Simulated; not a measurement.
# I3Sn2K2, a composed functional: a self-consistent calculation at fixed positions

Program: an electronic-structure code (development build), plane waves with its own PAW datasets. The cell is a known structure type with other elements put in, at an estimated volume. It was generated, and needn't be a real material.

## Input

Lengths are in Å, energies in eV and positions fractional. Keys for the starting density, mixing and convergence are left out.

```yaml
crystal:
  lattice:
    - [3.646421, 2.105263, 5.803733]
    - [-3.646421, 2.105263, 5.803733]
    - [0.0, -4.210525, 5.803733]
  atoms:
    - { symbol: I, position: [0.0, 0.0, 0.5] }
    - { symbol: I, position: [0.5, 0.0, 0.0] }
    - { symbol: I, position: [0.0, 0.5, 0.0] }
    - { symbol: Sn, position: [0.24013, 0.24013, 0.24013] }
    - { symbol: Sn, position: [0.75987, 0.75987, 0.75987] }
    - { symbol: K, position: [0.0, 0.0, 0.0] }
    - { symbol: K, position: [0.5, 0.5, 0.5] }
kpoints:
  mp_grid: { grid: [3, 3, 3], shift: [0.5, 0.5, 0.5] }
magnetization:
  spin_polarized: false
scf:
  occupations: { method: fermi_dirac }
  lower_state_search: "off"
hamiltonian:
  pseudopotentials: { kind: paw }
  xc: { exchange: { pbe: 0.21, b88: 0.79 }, correlation: lyp }
basis:
  ecutwfc: 420
```

## Result

- Free energy: -37729.5758 eV per cell, -5389.9394 eV per atom (its zero depends on the PAW datasets)
- Energy extrapolated to zero smearing: -37729.5044 eV per cell
- Valence electrons: 97
- k-points at the start of the run: 6
- Spin: not polarised

Electrons near each atom are the smooth valence density's integral over a sphere (radii in Å: I 1.40, Sn 1.40, K 1.40). The spheres may overlap, only waves up to 11 Å⁻¹ are summed, and the values aren't ionic charges.

| Atom | Electrons |
|---|---|
| I 1 | 15.46 |
| I 2 | 15.46 |
| I 3 | 15.46 |
| Sn 4 | 12.80 |
| Sn 5 | 12.80 |
| K 6 | 7.82 |
| K 7 | 7.81 |

Long-wave Fourier components of the smooth valence density, as its integral over the cell times exp(-iG·r), in electrons:

| h k l | d, Å | Re | Im |
|---|---|---|---|
| 0 0 1 | 5.937 | 16.0 | 0.00 |
| 0 1 0 | 5.937 | 16.0 | 0.00 |
| 1 0 0 | 5.937 | 16.0 | 0.00 |
| 1 1 1 | 5.804 | -47.6 | 0.00 |
| 0 1 1 | 5.112 | -22.5 | 0.00 |
| 1 0 1 | 5.112 | -22.5 | 0.00 |
| 1 1 0 | 5.112 | -22.5 | 0.00 |
| 0 1 -1 | 3.646 | 18.9 | 0.00 |
| 1 0 -1 | 3.646 | 18.9 | 0.00 |
| 1 -1 0 | 3.646 | 18.9 | 0.00 |
| 1 1 2 | 3.584 | 18.0 | 0.00 |
| 1 2 1 | 3.584 | 18.0 | 0.00 |
| 2 1 1 | 3.584 | 18.0 | 0.00 |
| 1 -1 1 | 3.107 | -30.3 | 0.00 |

This state isn't known to be the ground state.
